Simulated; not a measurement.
# Th2H4, PBE: a self-consistent calculation at fixed positions

Program: an electronic-structure code (development build), plane waves with its own PAW datasets. The cell is strained, with displaced atoms. It was generated, and needn't be a real material.

## Input

Lengths are in Å, energies in eV and positions fractional. Keys for the starting density, mixing and convergence are left out.

```yaml
crystal:
  lattice:
    - [-4.151381, -0.106867, 5.091211]
    - [2.053851, -2.104816, 2.571358]
    - [2.088364, 2.066976, 2.512382]
  atoms:
    - { symbol: Th, position: [0.002193, 0.013921, 0.989119] }
    - { symbol: Th, position: [0.505998, 0.484532, 0.501223] }
    - { symbol: H, position: [0.119288, 0.645302, 0.647365] }
    - { symbol: H, position: [0.628657, 0.108595, 0.098451] }
    - { symbol: H, position: [0.370266, 0.88952, 0.846858] }
    - { symbol: H, position: [0.875999, 0.397796, 0.344645] }
kpoints:
  mp_grid: { grid: [3, 5, 5], shift: [0.0, 0.0, 0.5] }
magnetization:
  spin_polarized: false
scf:
  occupations: { method: fermi_dirac }
  lower_state_search: "off"
hamiltonian:
  pseudopotentials: { kind: paw }
  xc: pbe
basis:
  ecutwfc: 420
```

## Result

- Free energy: -26533.5202 eV per cell, -4422.2534 eV per atom (its zero depends on the PAW datasets)
- Energy extrapolated to zero smearing: -26533.4795 eV per cell
- Valence electrons: 28
- k-points at the start of the run: 38
- Spin: not polarised

Electrons near each atom are the smooth valence density's integral over a sphere (radii in Å: Th 1.40, H 0.66). The spheres may overlap, only waves up to 11 Å⁻¹ are summed, and the values aren't ionic charges.

| Atom | Electrons |
|---|---|
| Th 1 | 8.48 |
| Th 2 | 8.47 |
| H 3 | 0.67 |
| H 4 | 0.67 |
| H 5 | 0.67 |
| H 6 | 0.67 |

Long-wave Fourier components of the smooth valence density, as its integral over the cell times exp(-iG·r), in electrons:

| h k l | d, Å | Re | Im |
|---|---|---|---|
| 1 0 0 | 6.432 | 0.07 | 0.23 |
| 0 1 0 | 3.506 | 0.12 | -0.76 |
| 0 0 1 | 3.490 | 0.18 | 0.56 |
| 1 1 0 | 3.271 | 8.60 | -0.17 |
| 2 0 0 | 3.216 | 8.46 | -0.44 |
| 0 1 1 | 3.211 | 8.33 | 0.35 |
| 1 0 1 | 3.181 | 8.54 | 0.05 |
| 1 1 1 | 3.137 | -0.22 | -0.04 |
| 1 0 -1 | 2.965 | 4.66 | -0.16 |
| 1 -1 0 | 2.916 | 4.38 | -0.44 |
| 1 -1 -1 | 2.667 | -0.27 | 0.66 |
| 2 1 0 | 2.549 | -0.02 | -0.43 |
| 2 1 1 | 2.543 | 2.81 | -0.23 |
| 2 0 1 | 2.470 | 0.08 | 0.17 |

This state isn't known to be the ground state.
